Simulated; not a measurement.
# Cl6ZrTe4, a composed functional: a self-consistent calculation at fixed positions

Program: an electronic-structure code (development build), plane waves with its own PAW datasets. The cell is a known structure type with other elements put in, then strained and with its atoms displaced. It was generated, and needn't be a real material.

## Input

Lengths are in Å, energies in eV and positions fractional. Keys for the starting density, mixing and convergence are left out.

```yaml
crystal:
  lattice:
    - [6.575329, 0.045411, -0.014424]
    - [0.653468, 6.749271, 0.012197]
    - [1.885218, 2.021626, 7.151805]
  atoms:
    - { symbol: Cl, position: [0.122925, 0.646108, 0.106661] }
    - { symbol: Cl, position: [0.880518, 0.351482, 0.893391] }
    - { symbol: Zr, position: [0.999951, 0.002557, 0.997191] }
    - { symbol: Cl, position: [0.210056, 0.030662, 0.696518] }
    - { symbol: Cl, position: [0.783772, 0.977997, 0.301982] }
    - { symbol: Cl, position: [0.273014, 0.128152, 0.082512] }
    - { symbol: Cl, position: [0.733678, 0.877991, 0.919601] }
    - { symbol: Te, position: [0.504052, 0.418652, 0.284277] }
    - { symbol: Te, position: [0.493635, 0.583565, 0.708805] }
    - { symbol: Te, position: [0.276404, 0.679067, 0.465697] }
    - { symbol: Te, position: [0.725596, 0.3236, 0.540557] }
kpoints:
  mp_grid: { grid: [3, 3, 3], shift: [0.0, 0.0, 0.0] }
magnetization:
  spin_polarized: false
scf:
  occupations: { method: fermi_dirac }
  lower_state_search: "off"
hamiltonian:
  pseudopotentials: { kind: paw }
  xc: { exchange: r2scan, correlation: pbe }
basis:
  ecutwfc: 500
```

## Result

- Free energy: -38685.4729 eV per cell, -3516.8612 eV per atom (its zero depends on the PAW datasets)
- Energy extrapolated to zero smearing: -38685.4725 eV per cell
- Valence electrons: 118
- k-points at the start of the run: 14
- Spin: not polarised

Electrons near each atom are the smooth valence density's integral over a sphere (radii in Å: Cl 1.28, Zr 1.40, Te 1.40). The spheres may overlap, only waves up to 11 Å⁻¹ are summed, and the values aren't ionic charges.

| Atom | Electrons |
|---|---|
| Cl 1 | 6.30 |
| Cl 2 | 6.32 |
| Zr 3 | 10.27 |
| Cl 4 | 6.33 |
| Cl 5 | 6.31 |
| Cl 6 | 6.32 |
| Cl 7 | 6.35 |
| Te 8 | 14.02 |
| Te 9 | 14.11 |
| Te 10 | 14.08 |
| Te 11 | 14.05 |

Long-wave Fourier components of the smooth valence density, as the integral over the cell of the density times exp(-iG·r), in electrons:

| h k l | d, Å | Re | Im |
|---|---|---|---|
| 0 0 1 | 7.152 | -7.42 | 0.46 |
| 0 1 0 | 6.490 | -13.0 | -0.45 |
| 1 0 0 | 6.370 | -12.1 | -0.19 |
| 0 1 1 | 5.629 | 20.5 | -0.60 |
| 1 0 1 | 5.404 | 18.6 | 0.80 |
| 1 1 1 | 4.737 | -0.15 | 1.34 |
| 1 1 0 | 4.628 | 47.0 | -0.14 |
| 1 -1 0 | 4.468 | 9.31 | 0.75 |
| 1 0 -1 | 4.298 | 25.8 | -0.41 |
| 0 1 -1 | 4.263 | 24.4 | -0.72 |
| 1 -1 -1 | 3.839 | 21.9 | 0.03 |
| 1 -1 1 | 3.742 | 12.1 | -0.18 |
| 0 0 2 | 3.576 | 6.72 | -1.44 |
| 0 1 2 | 3.569 | 6.93 | 1.97 |

This state isn't known to be the ground state.
